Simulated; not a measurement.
# Na3SP4F, revPBE0: a self-consistent calculation at fixed positions

Program: an electronic-structure code (development build), plane waves with its own PAW datasets. The cell is a known structure type with other elements put in, at an estimated volume. It was generated, and needn't be a real material.

## Input

Lengths are in Å, energies in eV and positions fractional. Keys for the starting density, mixing and convergence are left out.

```yaml
crystal:
  lattice:
    - [5.282533, 0.0, 0.0]
    - [-0.165932, 5.279928, 0.0]
    - [-0.165932, -0.17123, 5.277148]
  atoms:
    - { symbol: Na, position: [0.5, 0.5, 0.0] }
    - { symbol: Na, position: [0.0, 0.5, 0.5] }
    - { symbol: Na, position: [0.5, 0.0, 0.5] }
    - { symbol: S, position: [0.496, 0.496, 0.496] }
    - { symbol: P, position: [0.315, 0.315, 0.315] }
    - { symbol: P, position: [0.671, 0.671, 0.325] }
    - { symbol: P, position: [0.325, 0.671, 0.671] }
    - { symbol: P, position: [0.671, 0.325, 0.671] }
    - { symbol: F, position: [0.0, 0.0, 0.0] }
kpoints:
  mp_grid: { grid: [2, 2, 2], shift: [0, 0, 0] }
magnetization:
  spin_polarized: false
scf:
  occupations: { method: fermi_dirac }
hamiltonian:
  pseudopotentials: { kind: paw }
  xc: revpbe0
basis:
  ecutwfc: 420
```

## Result

The hybrid ran on the mesh above. Its free energy and density were then corrected to a 4×4×4 mesh, by adding the change that a revPBE run showed between the two meshes.

- Free energy: -9175.8992 eV per cell, -1019.5444 eV per atom (its zero depends on the PAW datasets)
- Valence electrons: 60
- k-points at the start of the run: 4
- Spin: not polarised

Electrons near each atom are the smooth valence density's integral over a sphere (radii in Å: Na 1.40, S 1.32, P 1.39, F 0.96). The spheres may overlap, only waves up to 11 Å⁻¹ are summed, and the values aren't ionic charges.

| Atom | Electrons |
|---|---|
| Na 1 | 9.50 |
| Na 2 | 9.50 |
| Na 3 | 9.50 |
| S 4 | 9.35 |
| P 5 | 5.84 |
| P 6 | 5.95 |
| P 7 | 5.95 |
| P 8 | 5.95 |
| F 9 | 6.65 |

Long-wave Fourier components of the smooth valence density, as its integral over the cell times exp(-iG·r), in electrons:

| h k l | d, Å | Re | Im |
|---|---|---|---|
| 0 0 1 | 5.277 | -12.3 | -0.27 |
| 0 1 0 | 5.277 | -12.3 | -0.27 |
| 1 0 0 | 5.277 | -12.3 | -0.27 |
| 0 1 -1 | 3.793 | 5.06 | 0.00 |
| 1 0 -1 | 3.793 | 5.06 | 0.00 |
| 1 -1 0 | 3.793 | 5.06 | 0.00 |
| 1 0 1 | 3.672 | 4.77 | 0.05 |
| 0 1 1 | 3.672 | 4.77 | 0.05 |
| 1 1 0 | 3.672 | 4.77 | 0.05 |
| 1 1 -1 | 3.080 | 22.3 | -5.34 |
| 1 -1 1 | 3.080 | 22.3 | -5.34 |
| 1 -1 -1 | 3.080 | 22.3 | 5.34 |
| 1 1 1 | 2.953 | 21.4 | 4.94 |
| 0 0 2 | 2.639 | 23.2 | -0.04 |

This state isn't known to be the ground state.
